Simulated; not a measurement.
# ZrOs, a composed functional: a self-consistent calculation at fixed positions

Program: an electronic-structure code (development build), plane waves with its own PAW datasets. The cell is strained, with displaced atoms. It was generated, and needn't be a real material.

## Input

Lengths are in Å, energies in eV and positions fractional. Keys for the starting density, mixing and convergence are left out.

```yaml
crystal:
  lattice:
    - [3.234922, -0.042671, 0.055823]
    - [-0.042671, 3.311384, -0.114513]
    - [0.055823, -0.114513, 3.313043]
  atoms:
    - { symbol: Zr, position: [0.509036, 0.493132, 0.477092] }
    - { symbol: Os, position: [0.981156, 0.995225, 0.995988] }
kpoints:
  mp_grid: { grid: [4, 4, 4], shift: [0, 0, 0] }
magnetization:
  spin_polarized: false
scf:
  occupations: { method: fermi_dirac }
hamiltonian:
  pseudopotentials: { kind: paw }
  xc: { exchange: pbe, correlation: pbe, exx: { coeff: 0.248 } }
basis:
  ecutwfc: 420
```

## Result

The hybrid ran on the mesh above. Its free energy and density were then corrected to a 6×5×5 mesh, by adding the change that a PBE run showed between the two meshes.

- Free energy: -15570.3806 eV per cell, -7785.1903 eV per atom (its zero depends on the PAW datasets)
- Valence electrons: 28
- k-points at the start of the run: 36
- Spin: not polarised

Electrons near each atom are the smooth valence density's integral over a sphere (radii in Å: Zr 1.40, Os 1.40). The spheres may overlap, only waves up to 11 Å⁻¹ are summed, and the values aren't ionic charges.

| Atom | Electrons |
|---|---|
| Zr 1 | 10.16 |
| Os 2 | 14.89 |

Long-wave Fourier components of the smooth valence density, as its integral over the cell times exp(-iG·r), in electrons:

| h k l | d, Å | Re | Im |
|---|---|---|---|
| 0 0 1 | 3.306 | 3.50 | -0.71 |
| 0 1 0 | 3.305 | 3.44 | 0.02 |
| 1 0 0 | 3.233 | 3.32 | 1.55 |
| 0 1 -1 | 2.421 | 11.3 | -0.40 |
| 1 0 1 | 2.350 | 10.7 | 1.31 |
| 1 -1 0 | 2.340 | 10.7 | 0.17 |
| 1 1 0 | 2.283 | 10.2 | 0.89 |
| 1 0 -1 | 2.274 | 10.1 | -0.19 |
| 0 1 1 | 2.261 | 10.0 | 1.06 |
| 1 -1 1 | 1.978 | 1.80 | 0.42 |
| 1 1 -1 | 1.900 | 1.69 | 0.99 |
| 1 1 1 | 1.858 | 1.58 | 0.39 |
| 1 -1 -1 | 1.848 | 1.67 | 0.89 |
| 0 0 2 | 1.653 | 5.15 | 0.72 |

This state isn't known to be the ground state.
